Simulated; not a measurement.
# P6Ir6Ba3, PBE: a self-consistent calculation at fixed positions

Program: an electronic-structure code (development build), plane waves with its own PAW datasets. The cell is a slab in vacuum. It was generated, and needn't be a real material.

## Input

Lengths are in Å, energies in eV and positions fractional. Keys for the starting density, mixing and convergence are left out.

```yaml
crystal:
  lattice:
    - [6.988352, 0.0, 0.0]
    - [-1.094813, -3.867156, 0.0]
    - [0.0, 0.0, 21.525561]
  atoms:
    - { symbol: P, position: [0.377949, 0.757202, 0.083863] }
    - { symbol: P, position: [0.581895, 0.771597, 0.274543] }
    - { symbol: P, position: [0.68331, 0.854396, 0.434241] }
    - { symbol: P, position: [0.835942, 0.408032, 0.128556] }
    - { symbol: P, position: [0.051957, 0.570228, 0.307932] }
    - { symbol: P, position: [0.216847, 0.651236, 0.49271] }
    - { symbol: Ir, position: [0.621689, 0.776601, 0.15389] }
    - { symbol: Ir, position: [0.860807, 0.983836, 0.326456] }
    - { symbol: Ir, position: [0.031435, 0.9583, 0.514412] }
    - { symbol: Ir, position: [0.581789, 0.256291, 0.07773] }
    - { symbol: Ir, position: [0.760847, 0.351165, 0.239853] }
    - { symbol: Ir, position: [0.912263, 0.438708, 0.422237] }
    - { symbol: Ba, position: [0.024448, 0.067278, 0.023828] }
    - { symbol: Ba, position: [0.165185, 0.116051, 0.200902] }
    - { symbol: Ba, position: [0.384222, 0.258029, 0.378348] }
kpoints:
  mp_grid: { grid: [3, 5, 1], shift: [0.0, 0.5, 0.0] }
magnetization:
  spin_polarized: false
scf:
  occupations: { method: fermi_dirac }
  lower_state_search: "off"
hamiltonian:
  pseudopotentials: { kind: paw }
  xc: pbe
basis:
  ecutwfc: 420
```

## Result

- Free energy: -93998.1129 eV per cell, -6266.5409 eV per atom (its zero depends on the PAW datasets)
- Energy extrapolated to zero smearing: -93997.9539 eV per cell
- Valence electrons: 162
- k-points at the start of the run: 8
- Spin: not polarised

Electrons near each atom are the smooth valence density's integral over a sphere (radii in Å: P 1.39, Ir 1.40, Ba 1.40). The spheres may overlap, only waves up to 11 Å⁻¹ are summed, and the values aren't ionic charges.

| Atom | Electrons |
|---|---|
| P 1 | 5.13 |
| P 2 | 4.97 |
| P 3 | 4.42 |
| P 4 | 5.45 |
| P 5 | 4.81 |
| P 6 | 4.87 |
| Ir 7 | 16.18 |
| Ir 8 | 16.26 |
| Ir 9 | 15.91 |
| Ir 10 | 16.53 |
| Ir 11 | 16.12 |
| Ir 12 | 15.83 |
| Ba 13 | 7.36 |
| Ba 14 | 7.41 |
| Ba 15 | 7.42 |

Long-wave Fourier components of the smooth valence density, as its integral over the cell times exp(-iG·r), in electrons:

| h k l | d, Å | Re | Im |
|---|---|---|---|
| 0 0 1 | 21.526 | -12.7 | -94.9 |
| 0 0 2 | 10.763 | 6.57 | -6.36 |
| 0 0 3 | 7.175 | -14.4 | -23.7 |
| 1 0 0 | 6.724 | 18.5 | 37.7 |
| 1 0 1 | 6.418 | -2.48 | 5.71 |
| 1 0 -1 | 6.418 | -71.1 | 4.98 |
| 1 0 2 | 5.703 | 14.3 | 7.92 |
| 1 0 -2 | 5.703 | 12.2 | -45.4 |
| 0 0 4 | 5.381 | 3.15 | -6.69 |
| 1 0 3 | 4.906 | 5.25 | 14.1 |
| 1 0 -3 | 4.906 | -0.30 | -10.5 |
| 0 0 5 | 4.305 | -11.6 | -5.49 |
| 1 0 4 | 4.202 | 23.5 | -5.75 |
| 1 0 -4 | 4.202 | 25.8 | -8.04 |

This state isn't known to be the ground state.
